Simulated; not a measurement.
# Sb6Sn, r2SCAN: a self-consistent calculation at fixed positions

Program: an electronic-structure code (development build), plane waves with its own PAW datasets. The cell is a known structure type with other elements put in, then strained and with its atoms displaced. It was generated, and needn't be a real material.

## Input

Lengths are in Å, energies in eV and positions fractional. Keys for the starting density, mixing and convergence are left out.

```yaml
crystal:
  lattice:
    - [4.265077, -0.018311, -0.019958]
    - [-2.148397, 3.745598, 0.032133]
    - [-2.20219, 1.337139, 13.741926]
  atoms:
    - { symbol: Sb, position: [0.397108, 0.593474, 0.317836] }
    - { symbol: Sb, position: [0.535711, 0.421975, 0.741624] }
    - { symbol: Sb, position: [0.179599, 0.874321, 0.432501] }
    - { symbol: Sb, position: [0.858385, 0.116723, 0.567182] }
    - { symbol: Sn, position: [0.89019, 0.018333, 0.97509] }
    - { symbol: Sb, position: [0.277906, 0.7144, 0.860699] }
    - { symbol: Sb, position: [0.654311, 0.2091, 0.133764] }
kpoints:
  mp_grid: { grid: [5, 5, 2], shift: [0.0, 0.5, 0.5] }
magnetization:
  spin_polarized: false
scf:
  occupations: { method: methfessel_paxton, width: 0.0419 }
  lower_state_search: "off"
hamiltonian:
  pseudopotentials: { kind: paw }
  xc: r2scan
basis:
  ecutwfc: 500
```

## Result

- Free energy: -45031.0031 eV per cell, -6433.0004 eV per atom (its zero depends on the PAW datasets)
- Energy extrapolated to zero smearing: -45031.0030 eV per cell
- Valence electrons: 104
- k-points at the start of the run: 25
- Spin: not polarised

Electrons near each atom are the smooth valence density's integral over a sphere (radii in Å: Sb 1.40, Sn 1.40). The spheres may overlap, only waves up to 11 Å⁻¹ are summed, and the values aren't ionic charges.

| Atom | Electrons |
|---|---|
| Sb 1 | 13.04 |
| Sb 2 | 12.99 |
| Sb 3 | 13.10 |
| Sb 4 | 12.95 |
| Sn 5 | 12.24 |
| Sb 6 | 13.20 |
| Sb 7 | 12.89 |

Long-wave Fourier components of the smooth valence density, as its integral over the cell times exp(-iG·r), in electrons:

| h k l | d, Å | Re | Im |
|---|---|---|---|
| 0 0 1 | 13.723 | -0.87 | 3.68 |
| 0 0 2 | 6.862 | 3.56 | 12.2 |
| 0 0 3 | 4.574 | -3.89 | -4.26 |
| 0 1 0 | 3.717 | 7.03 | 0.32 |
| 1 -1 -1 | 3.707 | -4.84 | -4.00 |
| 0 1 1 | 3.684 | 0.93 | -7.09 |
| 1 0 0 | 3.675 | -7.55 | -0.86 |
| 1 -1 0 | 3.649 | -5.39 | 10.9 |
| 1 0 -1 | 3.634 | -1.91 | 6.25 |
| 1 -1 -2 | 3.512 | -1.01 | 4.93 |
| 0 1 -1 | 3.499 | -0.81 | -0.39 |
| 1 0 1 | 3.472 | -5.43 | 10.7 |
| 0 0 4 | 3.431 | -5.52 | -3.67 |
| 0 1 2 | 3.418 | -1.19 | -7.71 |

This state isn't known to be the ground state.
